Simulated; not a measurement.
# W8Al8B8, PBE +U: a self-consistent calculation at fixed positions

Program: an electronic-structure code (development build), plane waves with its own PAW datasets. The cell is strained, with displaced atoms. It was generated, and needn't be a real material.

## Input

Lengths are in Å, energies in eV and positions fractional. Keys for the starting density, mixing and convergence are left out.

```yaml
crystal:
  lattice:
    - [6.374906, -0.005652, -0.1289]
    - [1.662309, -7.142543, -3.007114]
    - [0.12489, 0.012398, -5.977567]
  atoms:
    - { symbol: W, position: [0.46371, 0.186601, 0.289906] }
    - { symbol: W, position: [0.443313, 0.175072, 0.79838] }
    - { symbol: W, position: [0.974974, 0.1963, 0.29261] }
    - { symbol: W, position: [0.953063, 0.177501, 0.778942] }
    - { symbol: W, position: [0.053219, 0.825889, 0.212689] }
    - { symbol: W, position: [0.045898, 0.807923, 0.737427] }
    - { symbol: W, position: [0.546188, 0.811712, 0.22751] }
    - { symbol: W, position: [0.544256, 0.844586, 0.721193] }
    - { symbol: Al, position: [0.14827, 0.400443, 0.42223] }
    - { symbol: Al, position: [0.138784, 0.399319, 0.910559] }
    - { symbol: Al, position: [0.637693, 0.418019, 0.411299] }
    - { symbol: Al, position: [0.672245, 0.393978, 0.906238] }
    - { symbol: Al, position: [0.345683, 0.628071, 0.029648] }
    - { symbol: Al, position: [0.35967, 0.60322, 0.587593] }
    - { symbol: Al, position: [0.835522, 0.604104, 0.083224] }
    - { symbol: Al, position: [0.852289, 0.621803, 0.557824] }
    - { symbol: B, position: [0.246283, 0.087002, 0.093017] }
    - { symbol: B, position: [0.227023, 0.078079, 0.579884] }
    - { symbol: B, position: [0.750471, 0.076644, 0.075712] }
    - { symbol: B, position: [0.752051, 0.084356, 0.602784] }
    - { symbol: B, position: [0.246347, 0.936751, 0.385567] }
    - { symbol: B, position: [0.284032, 0.911847, 0.925657] }
    - { symbol: B, position: [0.761473, 0.935795, 0.397702] }
    - { symbol: B, position: [0.764531, 0.921335, 0.938221] }
kpoints:
  mp_grid: { grid: [3, 3, 3], shift: [0.0, 0.0, 0.0] }
magnetization:
  spin_polarized: false
scf:
  occupations: { method: tetrahedron }
  lower_state_search: "off"
hamiltonian:
  pseudopotentials: { kind: paw }
  xc: pbe
  hubbard:
    projectors: all-electron-ortho-atomic
    sites: [{ species: W, l: d, u_eff: 2.51 }]
basis:
  ecutwfc: 420
```

## Result

- Free energy: -88603.7209 eV per cell, -3691.8217 eV per atom (its zero depends on the PAW datasets)
- Valence electrons: 160
- k-points at the start of the run: 14
- Spin: not polarised

Electrons near each atom are the smooth valence density's integral over a sphere (radii in Å: W 1.40, Al 1.40, B 1.15). The spheres may overlap, only waves up to 11 Å⁻¹ are summed, and the values aren't ionic charges.

| Atom | Electrons |
|---|---|
| W 1 | 12.77 |
| W 2 | 12.91 |
| W 3 | 12.94 |
| W 4 | 13.03 |
| W 5 | 12.95 |
| W 6 | 12.84 |
| W 7 | 12.97 |
| W 8 | 12.97 |
| Al 9 | 2.68 |
| Al 10 | 2.70 |
| Al 11 | 2.61 |
| Al 12 | 2.64 |
| Al 13 | 2.91 |
| Al 14 | 2.64 |
| Al 15 | 2.75 |
| Al 16 | 2.73 |
| B 17 | 3.51 |
| B 18 | 3.39 |
| B 19 | 3.45 |
| B 20 | 3.30 |
| B 21 | 3.44 |
| B 22 | 3.48 |
| B 23 | 3.26 |
| B 24 | 3.50 |

Eigenvalues of the Hubbard occupation matrices (for one spin):

- W 1 5d: 0.43 0.49 0.53 0.56 0.57
- W 2 5d: 0.43 0.49 0.53 0.57 0.58
- W 3 5d: 0.44 0.51 0.55 0.57 0.57
- W 4 5d: 0.43 0.48 0.54 0.57 0.60
- W 5 5d: 0.43 0.49 0.53 0.56 0.59
- W 6 5d: 0.44 0.50 0.54 0.56 0.60
- W 7 5d: 0.43 0.49 0.56 0.57 0.59
- W 8 5d: 0.43 0.49 0.55 0.56 0.57

Long-wave Fourier components of the smooth valence density, as its integral over the cell times exp(-iG·r), in electrons:

| h k l | d, Å | Re | Im |
|---|---|---|---|
| 0 1 0 | 7.147 | 45.6 | -0.64 |
| 1 0 0 | 6.216 | 0.67 | -1.82 |
| 0 0 1 | 5.520 | 1.73 | -0.07 |
| 0 1 1 | 5.504 | 1.19 | 4.25 |
| 1 1 0 | 5.301 | -2.23 | -1.50 |
| 1 1 1 | 4.396 | -2.20 | 1.26 |
| 1 -1 0 | 4.251 | -1.09 | -0.05 |
| 1 0 -1 | 4.227 | 0.41 | -1.27 |
| 1 0 1 | 4.035 | -0.41 | -0.25 |
| 1 -1 -1 | 3.891 | -0.11 | 0.54 |
| 0 1 -1 | 3.732 | 1.16 | 0.53 |
| 0 2 1 | 3.718 | 1.20 | 3.96 |
| 0 2 0 | 3.574 | -35.5 | 0.83 |
| 1 2 1 | 3.509 | 3.58 | -1.41 |

This state isn't known to be the ground state.
